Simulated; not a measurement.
# Ba2Co2Cl8, PBE with spin-orbit coupling: a self-consistent calculation at fixed positions

Program: an electronic-structure code (development build), plane waves with its own PAW datasets. The cell is a known structure type with other elements put in, at an estimated volume. It was generated, and needn't be a real material.

## Input

Lengths are in Å, energies in eV and positions fractional. Keys for the starting density, mixing and convergence are left out.

```yaml
crystal:
  lattice:
    - [5.004346, 0.0, 0.0]
    - [2.502173, -8.718591, 0.0]
    - [0.0, 0.0, -6.988109]
  atoms:
    - { symbol: Ba, position: [0.14581, 0.70838, 0.24417] }
    - { symbol: Ba, position: [0.85419, 0.29162, 0.74417] }
    - { symbol: Co, position: [0.41216, 0.17568, 0.2805] }
    - { symbol: Co, position: [0.58784, 0.82432, 0.7805] }
    - { symbol: Cl, position: [0.302, 0.396, 0.4826] }
    - { symbol: Cl, position: [0.698, 0.604, 0.9826] }
    - { symbol: Cl, position: [0.3329, 0.3342, 0.0107] }
    - { symbol: Cl, position: [0.6671, 0.6658, 0.5107] }
    - { symbol: Cl, position: [0.5243, 0.9514, 0.0939] }
    - { symbol: Cl, position: [0.4757, 0.0486, 0.5939] }
    - { symbol: Cl, position: [0.9202, 0.1596, 0.2853] }
    - { symbol: Cl, position: [0.0798, 0.8404, 0.7853] }
kpoints:
  mp_grid: { grid: [4, 2, 3], shift: [0.5, 0.5, 0.0] }
magnetization:
  noncollinear: true
  spin_orbit: true
scf:
  occupations: { method: gaussian, width: 0.032 }
hamiltonian:
  pseudopotentials: { kind: paw_fr }
  xc: pbe
basis:
  ecutwfc: 420
```

## Result

- Free energy: -30814.4543 eV per cell, -2567.8712 eV per atom (its zero depends on the PAW datasets)
- Energy extrapolated to zero smearing: -30814.4497 eV per cell
- Valence electrons: 110
- k-points at the start of the run: 8
- Spin: spinor wavefunctions, with every site's spin moment under 0.01 μB

Electrons near each atom are the smooth valence density's integral over a sphere (radii in Å: Ba 1.40, Co 1.39, Cl 1.28). The spheres may overlap, only waves up to 11 Å⁻¹ are summed, and the values aren't ionic charges.

| Atom | Electrons |
|---|---|
| Ba 1 | 7.28 |
| Ba 2 | 7.28 |
| Co 3 | 16.36 |
| Co 4 | 16.36 |
| Cl 5 | 6.24 |
| Cl 6 | 6.24 |
| Cl 7 | 6.24 |
| Cl 8 | 6.24 |
| Cl 9 | 6.23 |
| Cl 10 | 6.23 |
| Cl 11 | 6.20 |
| Cl 12 | 6.20 |

Long-wave Fourier components of the smooth valence density, as its integral over the cell times exp(-iG·r), in electrons:

| h k l | d, Å | Re | Im |
|---|---|---|---|
| 0 1 0 | 8.719 | 12.7 | 0.00 |
| 0 1 1 | 5.453 | -22.7 | 7.71 |
| 0 1 -1 | 5.453 | 22.7 | 7.71 |
| 1 0 0 | 4.810 | -27.7 | 0.00 |
| 1 1 0 | 4.810 | -27.7 | 0.00 |
| 0 2 0 | 4.359 | -25.2 | 0.00 |
| 1 0 1 | 3.962 | -18.6 | 3.38 |
| 1 0 -1 | 3.962 | 18.6 | 3.38 |
| 1 1 1 | 3.962 | 18.6 | -3.38 |
| 1 1 -1 | 3.962 | -18.6 | -3.38 |
| 1 2 0 | 3.792 | 2.69 | 0.00 |
| 1 -1 0 | 3.792 | 2.69 | 0.00 |
| 0 2 1 | 3.699 | -29.8 | 9.30 |
| 0 2 -1 | 3.699 | 29.8 | 9.30 |

A later search on this cell and these settings reached a state 95 meV per atom lower, so the state above isn't the ground state.
